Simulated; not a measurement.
# In2Rb4Au7, r2SCAN: a self-consistent calculation at fixed positions

Program: an electronic-structure code (development build), plane waves with its own PAW datasets. The cell is a known structure type with other elements put in, at an estimated volume, with no exact symmetry. It was generated, and needn't be a real material.

## Input

Lengths are in Å, energies in eV and positions fractional. Keys for the starting density, mixing and convergence are left out.

```yaml
crystal:
  lattice:
    - [6.63508331, 0.01571951, -0.05101271]
    - [-3.30392787, 5.61559824, 0.04097348]
    - [-3.38573626, 1.89208937, 9.23396589]
  atoms:
    - { symbol: In, position: [0.404277, 0.573043, 0.317966] }
    - { symbol: In, position: [0.529747, 0.409143, 0.648464] }
    - { symbol: Rb, position: [0.8394, 0.237624, 0.457982] }
    - { symbol: Rb, position: [0.195548, 0.847167, 0.544388] }
    - { symbol: Au, position: [0.996568, 0.021187, 0.99945] }
    - { symbol: Au, position: [0.840299, 0.243704, 0.779819] }
    - { symbol: Au, position: [0.78774, 0.825952, 0.792861] }
    - { symbol: Au, position: [0.226172, 0.239594, 0.771914] }
    - { symbol: Au, position: [0.166119, 0.776437, 0.220103] }
    - { symbol: Au, position: [0.793254, 0.764242, 0.226227] }
    - { symbol: Au, position: [0.23808, 0.163471, 0.234821] }
    - { symbol: Rb, position: [0.67093, 0.29263, 0.039577] }
    - { symbol: Rb, position: [0.335043, 0.67598, 0.941903] }
kpoints:
  mp_grid: { grid: [3, 3, 2], shift: [0.0, 0.5, 0.0] }
magnetization:
  spin_polarized: false
scf:
  occupations: { method: fermi_dirac }
  lower_state_search: "off"
hamiltonian:
  pseudopotentials: { kind: paw }
  xc: r2scan
basis:
  ecutwfc: 500
```

## Result

- Free energy: -116479.8114 eV per cell, -8959.9855 eV per atom (its zero depends on the PAW datasets)
- Energy extrapolated to zero smearing: -116479.7647 eV per cell
- Valence electrons: 195
- k-points at the start of the run: 10
- Spin: not polarised

Electrons near each atom are the smooth valence density's integral over a sphere (radii in Å: In 1.40, Rb 1.40, Au 1.40). The spheres may overlap, only waves up to 11 Å⁻¹ are summed, and the values aren't ionic charges.

| Atom | Electrons |
|---|---|
| In 1 | 11.83 |
| In 2 | 11.79 |
| Rb 3 | 7.49 |
| Rb 4 | 7.49 |
| Au 5 | 18.40 |
| Au 6 | 18.23 |
| Au 7 | 18.08 |
| Au 8 | 18.15 |
| Au 9 | 18.43 |
| Au 10 | 18.10 |
| Au 11 | 18.19 |
| Rb 12 | 7.50 |
| Rb 13 | 7.49 |

Long-wave Fourier components of the smooth valence density, as its integral over the cell times exp(-iG·r), in electrons:

| h k l | d, Å | Re | Im |
|---|---|---|---|
| 0 0 1 | 9.202 | 23.9 | -0.74 |
| 1 -1 -1 | 5.602 | 36.4 | 3.15 |
| 1 0 0 | 5.595 | 24.8 | -5.43 |
| 0 1 0 | 5.504 | 18.6 | -4.62 |
| 1 0 -1 | 5.309 | 46.9 | 5.27 |
| 1 -1 0 | 5.240 | 47.6 | -2.12 |
| 0 1 1 | 5.218 | 57.9 | 0.78 |
| 0 0 2 | 4.601 | -60.0 | 3.71 |
| 1 -1 -2 | 4.431 | -2.24 | 3.04 |
| 1 0 1 | 4.384 | -7.37 | 4.93 |
| 0 1 -1 | 4.348 | -16.1 | 3.90 |
| 1 0 -2 | 3.996 | 3.10 | 2.29 |
| 0 1 2 | 3.951 | 5.14 | -3.63 |
| 1 -1 1 | 3.935 | -4.78 | 5.99 |

This state isn't known to be the ground state.
